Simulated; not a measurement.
# Mg2Cl4, a composed functional: a self-consistent calculation at fixed positions

Program: an electronic-structure code (development build), plane waves with its own PAW datasets. The cell is a crystal's, with a point defect. It was generated, and needn't be a real material.

## Input

Lengths are in Å, energies in eV and positions fractional. Keys for the starting density, mixing and convergence are left out.

```yaml
crystal:
  lattice:
    - [5.507644, 3.175599, 0.024908]
    - [-1.837192, 3.177869, -0.000764]
    - [0.021591, -2.10755, 5.990391]
  atoms:
    - { symbol: Mg, position: [0.137015, 0.422492, 0.834102] }
    - { symbol: Cl, position: [0.625758, 0.906729, 0.800403] }
    - { symbol: Cl, position: [0.371623, 0.132574, 0.178314] }
    - { symbol: Cl, position: [0.875855, 0.572722, 0.176706] }
    - { symbol: Cl, position: [0.01618, 0.994182, 0.003842] }
    - { symbol: Mg, position: [0.508364, 0.491853, 0.992072] }
kpoints:
  mp_grid: { grid: [3, 5, 3], shift: [0.5, 0.5, 0.5] }
magnetization:
  spin_polarized: false
scf:
  occupations: { method: cold, width: 0.0542 }
  lower_state_search: "off"
hamiltonian:
  pseudopotentials: { kind: paw }
  xc: { exchange: r2scan, correlation: pbesol }
basis:
  ecutwfc: 500
```

## Result

- Free energy: -8204.7805 eV per cell, -1367.4634 eV per atom (its zero depends on the PAW datasets)
- Energy extrapolated to zero smearing: -8204.7805 eV per cell
- Valence electrons: 48
- k-points at the start of the run: 23
- Spin: not polarised

Electrons near each atom are the smooth valence density's integral over a sphere (radii in Å: Mg 1.40, Cl 1.28). The spheres may overlap, only waves up to 11 Å⁻¹ are summed, and the values aren't ionic charges.

| Atom | Electrons |
|---|---|
| Mg 1 | 9.05 |
| Cl 2 | 6.33 |
| Cl 3 | 6.42 |
| Cl 4 | 6.41 |
| Cl 5 | 6.59 |
| Mg 6 | 9.36 |

Long-wave Fourier components of the smooth valence density, as its integral over the cell times exp(-iG·r), in electrons:

| h k l | d, Å | Re | Im |
|---|---|---|---|
| 1 0 0 | 6.269 | -1.34 | -2.50 |
| 0 0 1 | 5.994 | 26.2 | 2.64 |
| 1 0 -1 | 4.745 | -2.93 | -2.56 |
| 1 0 1 | 4.011 | 0.44 | -1.53 |
| 0 1 -1 | 3.510 | -5.38 | -0.07 |
| 0 1 0 | 3.510 | -7.14 | -2.50 |
| 2 0 0 | 3.134 | 9.67 | -4.92 |
| 1 -1 0 | 3.130 | 7.46 | 1.84 |
| 1 1 -1 | 3.127 | 6.99 | 3.09 |
| 1 -1 1 | 3.002 | -6.28 | -0.69 |
| 1 1 0 | 2.999 | -6.32 | 2.09 |
| 0 0 2 | 2.997 | 0.10 | 3.56 |
| 2 0 -1 | 2.990 | -5.81 | -2.71 |
| 1 0 -2 | 2.898 | -7.13 | -1.25 |

This state isn't known to be the ground state.
